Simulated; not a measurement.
# Ba2S6Nb2, PBE: a self-consistent calculation at fixed positions

Program: an electronic-structure code (development build), plane waves with its own PAW datasets. The cell is a known structure type with other elements put in, at an estimated volume. It was generated, and needn't be a real material.

## Input

Lengths are in Å, energies in eV and positions fractional. Keys for the starting density, mixing and convergence are left out.

```yaml
crystal:
  lattice:
    - [6.931455, 0.0, 0.0]
    - [-3.465727, 6.002816, 0.0]
    - [0.0, 0.0, 5.815699]
  atoms:
    - { symbol: Ba, position: [0.3333, 0.6667, 0.75] }
    - { symbol: Ba, position: [0.6666, 0.3333, 0.25] }
    - { symbol: S, position: [0.1686, 0.3372, 0.25] }
    - { symbol: S, position: [0.8314, 0.1686, 0.75] }
    - { symbol: S, position: [0.6628, 0.8314, 0.25] }
    - { symbol: S, position: [0.8314, 0.6628, 0.75] }
    - { symbol: S, position: [0.1686, 0.8314, 0.25] }
    - { symbol: S, position: [0.3372, 0.1686, 0.75] }
    - { symbol: Nb, position: [0.0, 0.0, 0.0] }
    - { symbol: Nb, position: [0.0, 0.0, 0.5] }
kpoints:
  mp_grid: { grid: [3, 3, 3], shift: [0.0, 0.0, 0.5] }
magnetization:
  spin_polarized: false
scf:
  occupations: { method: fermi_dirac }
  lower_state_search: "off"
hamiltonian:
  pseudopotentials: { kind: paw }
  xc: pbe
basis:
  ecutwfc: 420
```

## Result

- Free energy: -26431.0312 eV per cell, -2643.1031 eV per atom (its zero depends on the PAW datasets)
- Energy extrapolated to zero smearing: -26430.9560 eV per cell
- Valence electrons: 82
- k-points at the start of the run: 8
- Spin: not polarised

Electrons near each atom are the smooth valence density's integral over a sphere (radii in Å: Ba 1.40, S 1.32, Nb 1.40). The spheres may overlap, only waves up to 11 Å⁻¹ are summed, and the values aren't ionic charges.

| Atom | Electrons |
|---|---|
| Ba 1 | 7.28 |
| Ba 2 | 7.28 |
| S 3 | 5.40 |
| S 4 | 5.40 |
| S 5 | 5.40 |
| S 6 | 5.40 |
| S 7 | 5.40 |
| S 8 | 5.40 |
| Nb 9 | 11.41 |
| Nb 10 | 11.41 |

Long-wave Fourier components of the smooth valence density, as its integral over the cell times exp(-iG·r), in electrons:

| h k l | d, Å | Re | Im |
|---|---|---|---|
| 1 0 0 | 6.003 | 18.8 | 0.00 |
| 1 -1 0 | 6.003 | 18.8 | 0.00 |
| 0 1 0 | 6.003 | 18.8 | 0.00 |
| 1 0 1 | 4.177 | 2.18 | 0.00 |
| 1 0 -1 | 4.177 | -2.18 | 0.00 |
| 1 -1 1 | 4.177 | -2.18 | 0.00 |
| 1 -1 -1 | 4.177 | 2.18 | 0.00 |
| 0 1 1 | 4.177 | -2.18 | 0.00 |
| 0 1 -1 | 4.177 | 2.18 | 0.00 |
| 2 -1 0 | 3.466 | 17.4 | 0.01 |
| 1 1 0 | 3.466 | 17.4 | 0.00 |
| 1 -2 0 | 3.466 | 17.4 | 0.00 |
| 2 0 0 | 3.001 | 2.10 | 0.00 |
| 2 -2 0 | 3.001 | 2.10 | 0.00 |

This state isn't known to be the ground state.
